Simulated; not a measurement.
# Ga2NaP4K4, r2SCAN: a self-consistent calculation at fixed positions

Program: an electronic-structure code (development build), plane waves with its own PAW datasets. The cell is a crystal's, with a point defect. It was generated, and needn't be a real material.

## Input

Lengths are in Å, energies in eV and positions fractional. Keys for the starting density, mixing and convergence are left out.

```yaml
crystal:
  lattice:
    - [-0.016597, -0.015298, 6.479445]
    - [6.685272, 0.009628, -0.017147]
    - [3.361483, 7.358033, -3.265611]
  atoms:
    - { symbol: Ga, position: [0.75224, 0.50685, 0.995876] }
    - { symbol: Ga, position: [0.257982, 0.50015, 0.016969] }
    - { symbol: Na, position: [0.262752, 0.014431, 0.992517] }
    - { symbol: P, position: [0.576737, 0.623611, 0.173144] }
    - { symbol: P, position: [0.416874, 0.372857, 0.826417] }
    - { symbol: P, position: [0.92019, 0.789387, 0.821932] }
    - { symbol: P, position: [0.102506, 0.217495, 0.17888] }
    - { symbol: K, position: [0.830091, 0.406402, 0.662288] }
    - { symbol: K, position: [0.180255, 0.567365, 0.357992] }
    - { symbol: K, position: [0.665466, 0.088143, 0.341717] }
    - { symbol: K, position: [0.34765, 0.933954, 0.655247] }
kpoints:
  mp_grid: { grid: [3, 3, 3], shift: [0.5, 0.5, 0.5] }
magnetization:
  spin_polarized: false
scf:
  occupations: { method: fermi_dirac }
  lower_state_search: "off"
hamiltonian:
  pseudopotentials: { kind: paw }
  xc: r2scan
total_charge: 1
basis:
  ecutwfc: 500
```

## Result

- Free energy: -18284.8649 eV per cell, -1662.2604 eV per atom (its zero depends on the PAW datasets)
- Energy extrapolated to zero smearing: -18284.7272 eV per cell
- Valence electrons: 90
- k-points at the start of the run: 14
- Spin: not polarised

Electrons near each atom are the smooth valence density's integral over a sphere (radii in Å: Ga 1.40, Na 1.40, P 1.39, K 1.40). The spheres may overlap, only waves up to 11 Å⁻¹ are summed, and the values aren't ionic charges.

| Atom | Electrons |
|---|---|
| Ga 1 | 11.96 |
| Ga 2 | 12.15 |
| Na 3 | 8.33 |
| P 4 | 4.34 |
| P 5 | 4.27 |
| P 6 | 4.31 |
| P 7 | 4.34 |
| K 8 | 7.80 |
| K 9 | 7.81 |
| K 10 | 7.81 |
| K 11 | 7.80 |

Long-wave Fourier components of the smooth valence density, as its integral over the cell times exp(-iG·r), in electrons:

| h k l | d, Å | Re | Im |
|---|---|---|---|
| 0 0 1 | 7.346 | 22.5 | -0.09 |
| 0 1 1 | 6.091 | -18.6 | 2.29 |
| 0 1 0 | 6.078 | -18.9 | -2.32 |
| 1 0 -1 | 5.939 | 1.22 | -8.04 |
| 1 0 0 | 5.918 | -2.68 | -8.50 |
| 1 -1 -1 | 4.665 | -0.47 | -7.49 |
| 1 1 0 | 4.641 | -2.50 | -7.05 |
| 0 1 2 | 3.956 | -13.2 | 2.39 |
| 1 -1 -2 | 3.947 | 6.90 | -6.92 |
| 0 1 -1 | 3.945 | -12.7 | -1.26 |
| 1 -1 0 | 3.928 | -10.3 | -6.54 |
| 1 1 -1 | 3.926 | -13.1 | -7.27 |
| 1 1 1 | 3.921 | 11.0 | -8.13 |
| 1 0 -2 | 3.916 | 1.05 | -8.92 |

This state isn't known to be the ground state.
